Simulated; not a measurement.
# Mo2Te4, a composed functional: a self-consistent calculation at fixed positions

Program: an electronic-structure code (development build), plane waves with its own PAW datasets. The cell is a known structure type with other elements put in, at an estimated volume. It was generated, and needn't be a real material.

## Input

Lengths are in Å, energies in eV and positions fractional. Keys for the starting density, mixing and convergence are left out.

```yaml
crystal:
  lattice:
    - [3.86983572, 0.0, 0.0]
    - [0.0, 5.3689073, 0.0]
    - [0.0, 0.0, 6.29388763]
  atoms:
    - { symbol: Mo, position: [0.0, 0.0, 0.0] }
    - { symbol: Mo, position: [0.5, 0.5, 0.5] }
    - { symbol: Te, position: [0.0, 0.22, 0.36] }
    - { symbol: Te, position: [0.5, 0.28, 0.86] }
    - { symbol: Te, position: [0.0, 0.78, 0.64] }
    - { symbol: Te, position: [0.5, 0.72, 0.14] }
kpoints:
  mp_grid: { grid: [5, 4, 3], shift: [0.5, 0.5, 0.0] }
magnetization:
  spin_polarized: false
scf:
  occupations: { method: fermi_dirac, width: 0.1018 }
  lower_state_search: "off"
hamiltonian:
  pseudopotentials: { kind: paw }
  xc: { exchange: rpw86, correlation: lda }
basis:
  ecutwfc: 420
```

## Result

- Free energy: -38445.7095 eV per cell, -6407.6183 eV per atom (its zero depends on the PAW datasets)
- Energy extrapolated to zero smearing: -38445.6039 eV per cell
- Valence electrons: 92
- k-points at the start of the run: 12
- Spin: not polarised

Electrons near each atom are the smooth valence density's integral over a sphere (radii in Å: Mo 1.40, Te 1.40). The spheres may overlap, only waves up to 11 Å⁻¹ are summed, and the values aren't ionic charges.

| Atom | Electrons |
|---|---|
| Mo 1 | 13.13 |
| Mo 2 | 13.13 |
| Te 3 | 14.46 |
| Te 4 | 14.46 |
| Te 5 | 14.46 |
| Te 6 | 14.46 |

Long-wave Fourier components of the smooth valence density, as its integral over the cell times exp(-iG·r), in electrons:

| h k l | d, Å | Re | Im |
|---|---|---|---|
| 0 1 1 | 4.085 | 14.5 | 0.00 |
| 0 1 -1 | 4.085 | 14.5 | 0.00 |
| 1 0 1 | 3.297 | -8.72 | 0.00 |
| 1 0 -1 | 3.297 | -8.72 | 0.00 |
| 0 0 2 | 3.147 | 8.95 | 0.00 |
| 1 1 0 | 3.139 | 23.8 | 0.00 |
| 1 -1 0 | 3.139 | 23.8 | 0.00 |
| 1 1 1 | 2.809 | -26.9 | 0.00 |
| 1 1 -1 | 2.809 | 26.9 | 0.00 |
| 1 -1 1 | 2.809 | 26.9 | 0.00 |
| 1 -1 -1 | 2.809 | -26.9 | 0.00 |
| 0 1 2 | 2.715 | 33.1 | 0.00 |
| 0 1 -2 | 2.715 | -33.1 | 0.00 |
| 0 2 0 | 2.684 | -18.0 | 0.00 |

This state isn't known to be the ground state.
